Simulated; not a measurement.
# MgS4Be, a composed functional: a self-consistent calculation at fixed positions

Program: an electronic-structure code (development build), plane waves with its own PAW datasets. The cell is a known structure type with other elements put in, then strained and with its atoms displaced. It was generated, and needn't be a real material.

## Input

Lengths are in Å, energies in eV and positions fractional. Keys for the starting density, mixing and convergence are left out.

```yaml
crystal:
  lattice:
    - [-0.003872, -0.011068, 4.150722]
    - [5.199318, -5.192824, 2.084901]
    - [5.376909, 5.366543, -2.095166]
  atoms:
    - { symbol: Mg, position: [0.000288, 0.034842, 0.990042] }
    - { symbol: S, position: [0.424583, 0.056995, 0.288116] }
    - { symbol: S, position: [0.62375, 0.269251, 0.00735] }
    - { symbol: S, position: [0.141355, 0.977805, 0.723277] }
    - { symbol: S, position: [0.931515, 0.716859, 0.057465] }
    - { symbol: Be, position: [0.736334, 0.519587, 0.475475] }
kpoints:
  mp_grid: { grid: [5, 3, 3], shift: [0.0, 0.5, 0.5] }
magnetization:
  spin_polarized: false
scf:
  occupations: { method: methfessel_paxton, width: 0.2248 }
  lower_state_search: "off"
hamiltonian:
  pseudopotentials: { kind: paw }
  xc: { exchange: { pbe: 0.5, slater: 0.5 }, correlation: lyp }
basis:
  ecutwfc: 420
```

## Result

- Free energy: -5500.7320 eV per cell, -916.7887 eV per atom (its zero depends on the PAW datasets)
- Energy extrapolated to zero smearing: -5500.7271 eV per cell
- Valence electrons: 36
- k-points at the start of the run: 23
- Spin: not polarised

Electrons near each atom are the smooth valence density's integral over a sphere (radii in Å: Mg 1.40, S 1.32, Be 1.31). The spheres may overlap, only waves up to 11 Å⁻¹ are summed, and the values aren't ionic charges.

| Atom | Electrons |
|---|---|
| Mg 1 | 9.51 |
| S 2 | 4.80 |
| S 3 | 5.03 |
| S 4 | 4.91 |
| S 5 | 4.80 |
| Be 6 | 0.86 |

Long-wave Fourier components of the smooth valence density, as its integral over the cell times exp(-iG·r), in electrons:

| h k l | d, Å | Re | Im |
|---|---|---|---|
| 0 0 1 | 7.591 | 15.9 | -1.65 |
| 0 1 0 | 7.346 | 15.9 | -2.99 |
| 0 1 1 | 5.286 | 5.42 | -0.65 |
| 0 1 -1 | 5.272 | 6.77 | -3.49 |
| 1 1 -1 | 3.869 | 5.76 | -2.81 |
| 1 0 -1 | 3.866 | 6.81 | -0.59 |
| 1 1 0 | 3.861 | 7.47 | -0.08 |
| 1 0 0 | 3.855 | 7.59 | 0.21 |
| 0 0 2 | 3.796 | 8.01 | -1.06 |
| 0 2 0 | 3.673 | 6.91 | -5.25 |
| 0 1 2 | 3.376 | 3.10 | -0.34 |
| 0 1 -2 | 3.369 | -1.82 | -3.40 |
| 0 2 1 | 3.310 | -2.89 | -1.04 |
| 0 2 -1 | 3.303 | 2.78 | -5.21 |

This state isn't known to be the ground state.
